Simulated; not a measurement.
# C2Cl6F6Si2, PBE: a self-consistent calculation at fixed positions

Program: an electronic-structure code (development build), plane waves with its own PAW datasets. The cell is strained, with displaced atoms. It was generated, and needn't be a real material.

## Input

Lengths are in Å, energies in eV and positions fractional. Keys for the starting density, mixing and convergence are left out.

```yaml
crystal:
  lattice:
    - [5.986642, 4.807983, 0.130251]
    - [6.021902, -4.85174, -0.059503]
    - [0.26696, -0.126898, -6.144935]
  atoms:
    - { symbol: C, position: [0.352786, 0.352527, 0.237064] }
    - { symbol: C, position: [0.645226, 0.646352, 0.756941] }
    - { symbol: Cl, position: [0.3007, 0.949065, 0.190668] }
    - { symbol: Cl, position: [0.053013, 0.692969, 0.808286] }
    - { symbol: Cl, position: [0.698178, 0.05047, 0.806677] }
    - { symbol: Cl, position: [0.949122, 0.297558, 0.193476] }
    - { symbol: F, position: [0.373465, 0.372297, 0.030398] }
    - { symbol: F, position: [0.630198, 0.627775, 0.97811] }
    - { symbol: Cl, position: [0.174949, 0.175797, 0.635942] }
    - { symbol: Cl, position: [0.824689, 0.827687, 0.36214] }
    - { symbol: Si, position: [0.192344, 0.192402, 0.320138] }
    - { symbol: Si, position: [0.80993, 0.807862, 0.683634] }
    - { symbol: F, position: [0.520129, 0.286415, 0.317153] }
    - { symbol: F, position: [0.711591, 0.478844, 0.687321] }
    - { symbol: F, position: [0.482161, 0.707665, 0.687416] }
    - { symbol: F, position: [0.288814, 0.523086, 0.322179] }
kpoints:
  mp_grid: { grid: [3, 3, 3], shift: [0.0, 0.0, 0.5] }
magnetization:
  spin_polarized: false
scf:
  occupations: { method: fermi_dirac }
  lower_state_search: "off"
hamiltonian:
  pseudopotentials: { kind: paw }
  xc: pbe
basis:
  ecutwfc: 420
```

## Result

- Free energy: -13106.1601 eV per cell, -819.1350 eV per atom (its zero depends on the PAW datasets)
- Energy extrapolated to zero smearing: -13106.1601 eV per cell
- Valence electrons: 100
- k-points at the start of the run: 14
- Spin: not polarised

Electrons near each atom are the smooth valence density's integral over a sphere (radii in Å: C 1.06, Cl 1.28, F 0.96, Si 1.40). The spheres may overlap, only waves up to 11 Å⁻¹ are summed, and the values aren't ionic charges.

| Atom | Electrons |
|---|---|
| C 1 | 5.47 |
| C 2 | 5.51 |
| Cl 3 | 6.25 |
| Cl 4 | 6.29 |
| Cl 5 | 6.26 |
| Cl 6 | 6.30 |
| F 7 | 6.92 |
| F 8 | 6.84 |
| Cl 9 | 6.35 |
| Cl 10 | 6.33 |
| Si 11 | 4.50 |
| Si 12 | 4.41 |
| F 13 | 6.83 |
| F 14 | 6.81 |
| F 15 | 6.89 |
| F 16 | 6.76 |

Long-wave Fourier components of the smooth valence density, as its integral over the cell times exp(-iG·r), in electrons:

| h k l | d, Å | Re | Im |
|---|---|---|---|
| 0 1 0 | 7.543 | -14.4 | -0.14 |
| 1 0 0 | 7.501 | -14.3 | 0.10 |
| 0 0 1 | 6.143 | 1.01 | -0.17 |
| 1 1 0 | 6.000 | -3.64 | 0.09 |
| 0 1 1 | 4.896 | -22.9 | -0.24 |
| 1 -1 0 | 4.827 | 23.7 | 0.15 |
| 1 0 -1 | 4.771 | 14.8 | 0.26 |
| 1 0 1 | 4.734 | -22.8 | 0.38 |
| 0 1 -1 | 4.640 | 14.7 | 0.75 |
| 1 1 1 | 4.375 | 14.2 | -0.64 |
| 1 1 -1 | 4.214 | -12.8 | -0.36 |
| 1 -1 -1 | 3.872 | -0.27 | -0.14 |
| 0 2 0 | 3.771 | -8.28 | -0.85 |
| 2 0 0 | 3.751 | -8.50 | -0.31 |

This state isn't known to be the ground state.
